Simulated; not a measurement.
# F6TiRb2K, a composed functional: a self-consistent calculation at fixed positions

Program: an electronic-structure code (development build), plane waves with its own PAW datasets. The cell is strained, with displaced atoms. It was generated, and needn't be a real material.

## Input

Lengths are in Å, energies in eV and positions fractional. Keys for the starting density, mixing and convergence are left out.

```yaml
crystal:
  lattice:
    - [0.035145, 4.381807, 4.467666]
    - [4.407617, -0.044327, 4.547139]
    - [4.387837, 4.441499, -0.024547]
  atoms:
    - { symbol: F, position: [0.77205, 0.222216, 0.233225] }
    - { symbol: F, position: [0.218933, 0.78647, 0.233606] }
    - { symbol: F, position: [0.227563, 0.788556, 0.781217] }
    - { symbol: F, position: [0.777361, 0.209903, 0.773657] }
    - { symbol: F, position: [0.223632, 0.218266, 0.776392] }
    - { symbol: F, position: [0.776992, 0.777617, 0.231883] }
    - { symbol: Ti, position: [0.99865, 0.980669, 0.005113] }
    - { symbol: Rb, position: [0.251948, 0.242858, 0.248365] }
    - { symbol: Rb, position: [0.749964, 0.762579, 0.747591] }
    - { symbol: K, position: [0.488622, 0.512053, 0.49338] }
kpoints:
  mp_grid: { grid: [4, 4, 4], shift: [0.5, 0.0, 0.0] }
magnetization:
  spin_polarized: false
scf:
  occupations: { method: fermi_dirac }
  lower_state_search: "off"
hamiltonian:
  pseudopotentials: { kind: paw }
  xc: { exchange: { slater: 0.44, rpbe: 0.56 }, correlation: lda }
basis:
  ecutwfc: 420
```

## Result

- Free energy: -15394.8248 eV per cell, -1539.4825 eV per atom (its zero depends on the PAW datasets)
- Energy extrapolated to zero smearing: -15394.6931 eV per cell
- Valence electrons: 81
- k-points at the start of the run: 32
- Spin: not polarised

Electrons near each atom are the smooth valence density's integral over a sphere (radii in Å: F 0.96, Ti 1.40, Rb 1.40, K 1.40). The spheres may overlap, only waves up to 11 Å⁻¹ are summed, and the values aren't ionic charges.

| Atom | Electrons |
|---|---|
| F 1 | 6.72 |
| F 2 | 6.73 |
| F 3 | 6.77 |
| F 4 | 6.72 |
| F 5 | 6.71 |
| F 6 | 6.74 |
| Ti 7 | 11.72 |
| Rb 8 | 7.45 |
| Rb 9 | 7.45 |
| K 10 | 7.98 |

Long-wave Fourier components of the smooth valence density, as the integral over the cell of the density times exp(-iG·r), in electrons:

| h k l | d, Å | Re | Im |
|---|---|---|---|
| 0 1 0 | 5.185 | 11.6 | 1.54 |
| 0 0 1 | 5.155 | 7.93 | -0.78 |
| 1 1 1 | 5.118 | 8.30 | 0.31 |
| 1 0 0 | 5.064 | 8.84 | -0.37 |
| 1 1 0 | 4.519 | 17.2 | 1.17 |
| 1 0 1 | 4.433 | 17.0 | -0.34 |
| 0 1 1 | 4.380 | 17.2 | 1.25 |
| 0 1 -1 | 3.202 | 11.7 | -0.40 |
| 1 2 1 | 3.165 | 11.9 | 2.49 |
| 2 1 1 | 3.128 | 11.2 | 0.40 |
| 1 0 -1 | 3.126 | 11.2 | -0.07 |
| 1 1 2 | 3.121 | 11.2 | 2.00 |
| 1 -1 0 | 3.110 | 11.7 | -0.51 |
| 1 2 0 | 2.738 | 1.54 | 1.90 |

This state isn't known to be the ground state.
